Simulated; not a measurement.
# Hg6Tl2, PBE: a self-consistent calculation at fixed positions

Program: an electronic-structure code (development build), plane waves with its own PAW datasets. The cell is strained, with displaced atoms. It was generated, and needn't be a real material.

## Input

Lengths are in Å, energies in eV and positions fractional. Keys for the starting density, mixing and convergence are left out.

```yaml
crystal:
  lattice:
    - [4.819844, 0.112511, -4.84225]
    - [0.017661, 4.654821, -0.094851]
    - [4.557781, -0.07719, 4.580187]
  atoms:
    - { symbol: Hg, position: [0.243399, 0.539325, 0.709152] }
    - { symbol: Hg, position: [0.744653, 0.499072, 0.180098] }
    - { symbol: Hg, position: [0.025589, 0.91951, 0.508122] }
    - { symbol: Hg, position: [0.495187, 0.003088, 0.982548] }
    - { symbol: Hg, position: [0.282727, 0.519402, 0.242869] }
    - { symbol: Hg, position: [0.743618, 0.48625, 0.7088] }
    - { symbol: Tl, position: [0.979027, 0.946164, 0.952751] }
    - { symbol: Tl, position: [0.511318, 0.934618, 0.585647] }
kpoints:
  mp_grid: { grid: [3, 4, 3], shift: [0.5, 0.5, 0.5] }
magnetization:
  spin_polarized: false
scf:
  occupations: { method: fermi_dirac }
  lower_state_search: "off"
hamiltonian:
  pseudopotentials: { kind: paw }
  xc: pbe
basis:
  ecutwfc: 420
```

## Result

- Free energy: -105767.1899 eV per cell, -13220.8987 eV per atom (its zero depends on the PAW datasets)
- Energy extrapolated to zero smearing: -105767.1490 eV per cell
- Valence electrons: 146
- k-points at the start of the run: 18
- Spin: not polarised

Electrons near each atom are the smooth valence density's integral over a sphere (radii in Å: Hg 1.40, Tl 1.40). The spheres may overlap, only waves up to 11 Å⁻¹ are summed, and the values aren't ionic charges.

| Atom | Electrons |
|---|---|
| Hg 1 | 18.65 |
| Hg 2 | 18.53 |
| Hg 3 | 18.62 |
| Hg 4 | 18.63 |
| Hg 5 | 18.53 |
| Hg 6 | 18.61 |
| Tl 7 | 11.27 |
| Tl 8 | 11.42 |

Long-wave Fourier components of the smooth valence density, as its integral over the cell times exp(-iG·r), in electrons:

| h k l | d, Å | Re | Im |
|---|---|---|---|
| 1 0 0 | 6.829 | -4.57 | -0.78 |
| 0 0 1 | 6.460 | 0.28 | 12.2 |
| 1 0 -1 | 4.703 | -13.3 | 8.18 |
| 1 0 1 | 4.683 | -16.7 | 9.58 |
| 0 1 0 | 4.652 | -15.7 | 19.0 |
| 1 1 0 | 3.906 | 9.01 | 4.95 |
| 0 1 -1 | 3.818 | 6.65 | -16.8 |
| 1 -1 0 | 3.786 | -5.54 | -8.23 |
| 0 1 1 | 3.733 | -0.26 | 0.41 |
| 2 0 0 | 3.415 | -11.7 | -0.25 |
| 1 1 -1 | 3.376 | -15.1 | -1.29 |
| 1 1 1 | 3.310 | -13.3 | -7.33 |
| 1 -1 1 | 3.291 | -8.78 | -9.74 |
| 1 -1 -1 | 3.243 | -10.5 | 6.08 |

This state isn't known to be the ground state.
